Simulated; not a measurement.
# Mn4P4Li4, PBEsol: a self-consistent calculation at fixed positions

Program: an electronic-structure code (development build), plane waves with its own PAW datasets. The cell is strained, with displaced atoms. It was generated, and needn't be a real material.

## Input

Lengths are in Å, energies in eV and positions fractional. Keys for the starting density, mixing and convergence are left out.

```yaml
crystal:
  lattice:
    - [8.168248, 0.005657, 0.001024]
    - [0.002829, 4.083498, 0.006038]
    - [0.000738, 0.008703, 5.929183]
  atoms:
    - { symbol: Mn, position: [0.983532, 0.994921, 0.026804] }
    - { symbol: Mn, position: [0.531606, 0.027861, 0.988439] }
    - { symbol: Mn, position: [0.246763, 0.529903, 0.969776] }
    - { symbol: Mn, position: [0.773193, 0.493497, 0.011033] }
    - { symbol: P, position: [0.983362, 0.504385, 0.761775] }
    - { symbol: P, position: [0.47794, 0.561692, 0.791756] }
    - { symbol: P, position: [0.25098, 0.001998, 0.231868] }
    - { symbol: P, position: [0.758074, 0.00073, 0.272489] }
    - { symbol: Li, position: [0.017077, 0.989013, 0.455209] }
    - { symbol: Li, position: [0.503568, 0.989518, 0.486979] }
    - { symbol: Li, position: [0.208515, 0.491981, 0.486359] }
    - { symbol: Li, position: [0.762402, 0.496805, 0.48185] }
kpoints:
  mp_grid: { grid: [3, 5, 3], shift: [0.5, 0.5, 0.0] }
magnetization:
  spin_polarized: false
scf:
  occupations: { method: fermi_dirac }
  lower_state_search: "off"
hamiltonian:
  pseudopotentials: { kind: paw }
  xc: pbesol
basis:
  ecutwfc: 420
```

## Result

- Free energy: -19248.1433 eV per cell, -1604.0119 eV per atom (its zero depends on the PAW datasets)
- Energy extrapolated to zero smearing: -19247.8924 eV per cell
- Valence electrons: 92
- k-points at the start of the run: 23
- Spin: not polarised

Electrons near each atom are the smooth valence density's integral over a sphere (radii in Å: Mn 1.40, P 1.39, Li 1.40). The spheres may overlap, only waves up to 11 Å⁻¹ are summed, and the values aren't ionic charges.

| Atom | Electrons |
|---|---|
| Mn 1 | 14.46 |
| Mn 2 | 14.40 |
| Mn 3 | 14.51 |
| Mn 4 | 14.47 |
| P 5 | 4.62 |
| P 6 | 4.73 |
| P 7 | 4.50 |
| P 8 | 4.66 |
| Li 9 | 3.01 |
| Li 10 | 2.77 |
| Li 11 | 2.80 |
| Li 12 | 2.93 |

Long-wave Fourier components of the smooth valence density, as its integral over the cell times exp(-iG·r), in electrons:

| h k l | d, Å | Re | Im |
|---|---|---|---|
| 1 0 0 | 8.168 | 3.68 | 3.83 |
| 0 0 1 | 5.929 | 44.7 | -1.18 |
| 1 0 1 | 4.799 | 4.22 | -0.67 |
| 1 0 -1 | 4.798 | -2.63 | 6.74 |
| 2 0 0 | 4.084 | -0.63 | 1.29 |
| 0 1 0 | 4.083 | 0.30 | 1.36 |
| 1 1 0 | 3.655 | 0.72 | 4.61 |
| 1 -1 0 | 3.651 | -5.42 | 1.83 |
| 0 1 1 | 3.368 | -1.80 | -11.1 |
| 2 0 1 | 3.364 | 0.10 | 7.81 |
| 2 0 -1 | 3.363 | 0.06 | -3.68 |
| 0 1 -1 | 3.358 | 0.43 | 11.3 |
| 1 1 1 | 3.115 | 0.00 | 2.05 |
| 1 -1 -1 | 3.112 | 0.09 | 4.34 |

This state isn't known to be the ground state.
